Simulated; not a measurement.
# TaTl4, PBE: a self-consistent calculation at fixed positions

Program: an electronic-structure code (development build), plane waves with its own PAW datasets. The cell is a crystal's, with a point defect. It was generated, and needn't be a real material.

## Input

Lengths are in Å, energies in eV and positions fractional. Keys for the starting density, mixing and convergence are left out.

```yaml
crystal:
  lattice:
    - [4.087598, -0.053241, 0.039499]
    - [-0.053241, 4.161116, -0.003629]
    - [0.081782, -0.007514, 8.63401]
  atoms:
    - { symbol: Ta, position: [0.98283, 0.487271, 0.279208] }
    - { symbol: Tl, position: [0.020391, 0.010203, 0.974083] }
    - { symbol: Tl, position: [0.463015, 0.542756, 0.016663] }
    - { symbol: Tl, position: [0.993652, 0.585323, 0.629486] }
    - { symbol: Tl, position: [0.514751, 0.890516, 0.360956] }
kpoints:
  mp_grid: { grid: [5, 4, 2], shift: [0.0, 0.5, 0.5] }
magnetization:
  spin_polarized: false
scf:
  occupations: { method: fermi_dirac, width: 0.0337 }
  lower_state_search: "off"
hamiltonian:
  pseudopotentials: { kind: paw }
  xc: pbe
basis:
  ecutwfc: 420
```

## Result

- Free energy: -55704.8958 eV per cell, -11140.9792 eV per atom (its zero depends on the PAW datasets)
- Energy extrapolated to zero smearing: -55704.8885 eV per cell
- Valence electrons: 65
- k-points at the start of the run: 20
- Spin: not polarised

Electrons near each atom are the smooth valence density's integral over a sphere (radii in Å: Ta 1.40, Tl 1.40). The spheres may overlap, only waves up to 11 Å⁻¹ are summed, and the values aren't ionic charges.

| Atom | Electrons |
|---|---|
| Ta 1 | 10.96 |
| Tl 2 | 11.37 |
| Tl 3 | 11.43 |
| Tl 4 | 11.20 |
| Tl 5 | 11.45 |

Long-wave Fourier components of the smooth valence density, as its integral over the cell times exp(-iG·r), in electrons:

| h k l | d, Å | Re | Im |
|---|---|---|---|
| 0 0 1 | 8.633 | 5.62 | -11.4 |
| 0 0 2 | 4.316 | 7.32 | 4.33 |
| 0 1 0 | 4.160 | -9.24 | 11.6 |
| 1 0 0 | 4.086 | 8.84 | -1.08 |
| 0 1 -1 | 3.750 | 1.77 | -4.48 |
| 0 1 1 | 3.746 | 3.19 | -4.69 |
| 1 0 1 | 3.721 | -0.57 | 3.00 |
| 1 0 -1 | 3.666 | -2.90 | -10.6 |
| 0 1 -2 | 2.997 | 5.55 | -11.6 |
| 1 0 2 | 2.996 | -5.88 | -10.9 |
| 0 1 2 | 2.993 | 5.23 | 13.2 |
| 1 -1 0 | 2.953 | -4.11 | 3.62 |
| 1 0 -2 | 2.939 | -4.44 | 4.50 |
| 1 1 0 | 2.878 | -4.21 | -3.10 |

This state isn't known to be the ground state.
